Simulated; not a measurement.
# Ge4Rh4Lu4, LDA: a self-consistent calculation at fixed positions

Program: an electronic-structure code (development build), plane waves with its own PAW datasets. The cell is strained, with displaced atoms. It was generated, and needn't be a real material.

## Input

Lengths are in Å, energies in eV and positions fractional. Keys for the starting density, mixing and convergence are left out.

```yaml
crystal:
  lattice:
    - [6.879483, 0.086846, -0.040958]
    - [0.054356, 4.391131, 0.015358]
    - [-0.045561, 0.027296, 7.63306]
  atoms:
    - { symbol: Ge, position: [0.774799, 0.316847, 0.656734] }
    - { symbol: Ge, position: [0.698795, 0.696102, 0.142917] }
    - { symbol: Ge, position: [0.256815, 0.255564, 0.911251] }
    - { symbol: Ge, position: [0.179469, 0.751236, 0.400486] }
    - { symbol: Rh, position: [0.170138, 0.318691, 0.584578] }
    - { symbol: Rh, position: [0.27518, 0.85162, 0.041945] }
    - { symbol: Rh, position: [0.703957, 0.223558, 0.970224] }
    - { symbol: Rh, position: [0.821144, 0.685807, 0.469073] }
    - { symbol: Lu, position: [0.497105, 0.195518, 0.286773] }
    - { symbol: Lu, position: [0.983888, 0.832291, 0.791538] }
    - { symbol: Lu, position: [0.982447, 0.221528, 0.208468] }
    - { symbol: Lu, position: [0.514347, 0.821454, 0.683027] }
kpoints:
  mp_grid: { grid: [3, 4, 3], shift: [0.5, 0.5, 0.0] }
magnetization:
  spin_polarized: false
scf:
  occupations: { method: fermi_dirac }
  lower_state_search: "off"
hamiltonian:
  pseudopotentials: { kind: paw }
  xc: lda
basis:
  ecutwfc: 420
```

## Result

- Free energy: -99956.5580 eV per cell, -8329.7132 eV per atom (its zero depends on the PAW datasets)
- Energy extrapolated to zero smearing: -99956.4404 eV per cell
- Valence electrons: 224
- k-points at the start of the run: 18
- Spin: not polarised

Electrons near each atom are the smooth valence density's integral over a sphere (radii in Å: Ge 1.40, Rh 1.40, Lu 1.40). The spheres may overlap, only waves up to 11 Å⁻¹ are summed, and the values aren't ionic charges.

| Atom | Electrons |
|---|---|
| Ge 1 | 13.51 |
| Ge 2 | 13.16 |
| Ge 3 | 13.67 |
| Ge 4 | 13.17 |
| Rh 5 | 16.30 |
| Rh 6 | 16.64 |
| Rh 7 | 16.45 |
| Rh 8 | 16.56 |
| Lu 9 | 22.89 |
| Lu 10 | 23.06 |
| Lu 11 | 23.02 |
| Lu 12 | 22.90 |

Long-wave Fourier components of the smooth valence density, as the integral over the cell of the density times exp(-iG·r), in electrons:

| h k l | d, Å | Re | Im |
|---|---|---|---|
| 0 0 1 | 7.633 | 0.23 | 2.31 |
| 1 0 0 | 6.878 | 10.1 | 6.87 |
| 1 0 -1 | 5.140 | -1.38 | -7.20 |
| 1 0 1 | 5.079 | -1.96 | 2.43 |
| 0 1 0 | 4.390 | 20.1 | -5.18 |
| 0 1 1 | 3.817 | -9.61 | -10.9 |
| 0 0 2 | 3.816 | -21.6 | -14.5 |
| 0 1 -1 | 3.793 | 43.9 | -16.5 |
| 1 1 0 | 3.743 | -8.78 | -10.3 |
| 1 -1 0 | 3.659 | -6.63 | -11.2 |
| 2 0 0 | 3.439 | 2.29 | -8.73 |
| 1 1 -1 | 3.361 | 25.4 | -2.89 |
| 1 1 1 | 3.360 | 19.3 | -5.62 |
| 1 0 -2 | 3.354 | -14.7 | -20.1 |

This state isn't known to be the ground state.
